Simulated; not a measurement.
# Ru2O4, HSE06: a self-consistent calculation at fixed positions

Program: an electronic-structure code (development build), plane waves with its own PAW datasets. The cell is strained, with displaced atoms. It was generated, and needn't be a real material.

## Input

Lengths are in Å, energies in eV and positions fractional. Keys for the starting density, mixing and convergence are left out.

```yaml
crystal:
  lattice:
    - [4.653041, 0.067426, -0.030171]
    - [0.067426, 4.440674, 0.092947]
    - [-0.020866, 0.064282, 3.086558]
  atoms:
    - { symbol: Ru, position: [0.998502, 0.99338, 0.977349], spin: 2.0 }
    - { symbol: Ru, position: [0.533586, 0.412506, 0.490136], spin: 2.0 }
    - { symbol: O, position: [0.301617, 0.333662, 0.012395], spin: 0.0 }
    - { symbol: O, position: [0.198833, 0.826306, 0.589419], spin: 0.0 }
    - { symbol: O, position: [0.625892, 0.683578, 0.993989], spin: 0.0 }
    - { symbol: O, position: [0.848498, 0.154219, 0.549194], spin: 0.0 }
kpoints:
  mp_grid: { grid: [4, 4, 6], shift: [0, 0, 0] }
magnetization:
  spin_polarized: true
scf:
  occupations: { method: gaussian, width: 0.0343 }
hamiltonian:
  pseudopotentials: { kind: paw }
  xc: hse06
basis:
  ecutwfc: 420
```

## Result

- Free energy: -14020.7092 eV per cell, -2336.7849 eV per atom (its zero depends on the PAW datasets)
- Energy extrapolated to zero smearing: -14020.7092 eV per cell
- Valence electrons: 56
- k-points at the start of the run: 52
- Spin: collinear
- Total spin moment of the cell: about 0.0 μB

Electrons near each atom are the smooth valence density's integral over a sphere (radii in Å: Ru 1.40, O 0.95). The spheres may overlap, only waves up to 11 Å⁻¹ are summed, and the values aren't ionic charges. The spin moments are the program's own, from other spheres that don't overlap.

| Atom | Electrons | Spin moment, μB |
|---|---|---|
| Ru 1 | 16.74 | 0.68 |
| Ru 2 | 15.85 | -0.96 |
| O 3 | 5.80 | -0.10 |
| O 4 | 5.84 | 0.27 |
| O 5 | 5.68 | -0.12 |
| O 6 | 6.16 | 0.06 |

Long-wave Fourier components of the smooth valence density, as the integral over the cell of the density times exp(-iG·r), in electrons:

| h k l | d, Å | Re | Im |
|---|---|---|---|
| 1 0 0 | 4.651 | -0.43 | 0.70 |
| 0 1 0 | 4.436 | 2.42 | -5.19 |
| 1 1 0 | 3.260 | 24.0 | 2.15 |
| 1 -1 0 | 3.163 | 21.1 | -3.68 |
| 0 0 1 | 3.084 | 0.85 | 4.41 |
| 1 0 -1 | 2.587 | 7.98 | -5.52 |
| 0 1 1 | 2.584 | 6.10 | 8.30 |
| 1 0 1 | 2.554 | 9.35 | 0.54 |
| 0 1 -1 | 2.484 | 8.86 | 1.53 |
| 2 0 0 | 2.326 | 6.83 | -2.99 |
| 1 1 1 | 2.264 | -8.72 | 1.67 |
| 1 -1 -1 | 2.253 | 11.6 | 6.77 |
| 0 2 0 | 2.218 | 2.68 | 6.63 |
| 1 1 -1 | 2.217 | -9.95 | -5.61 |

This state isn't known to be the ground state.
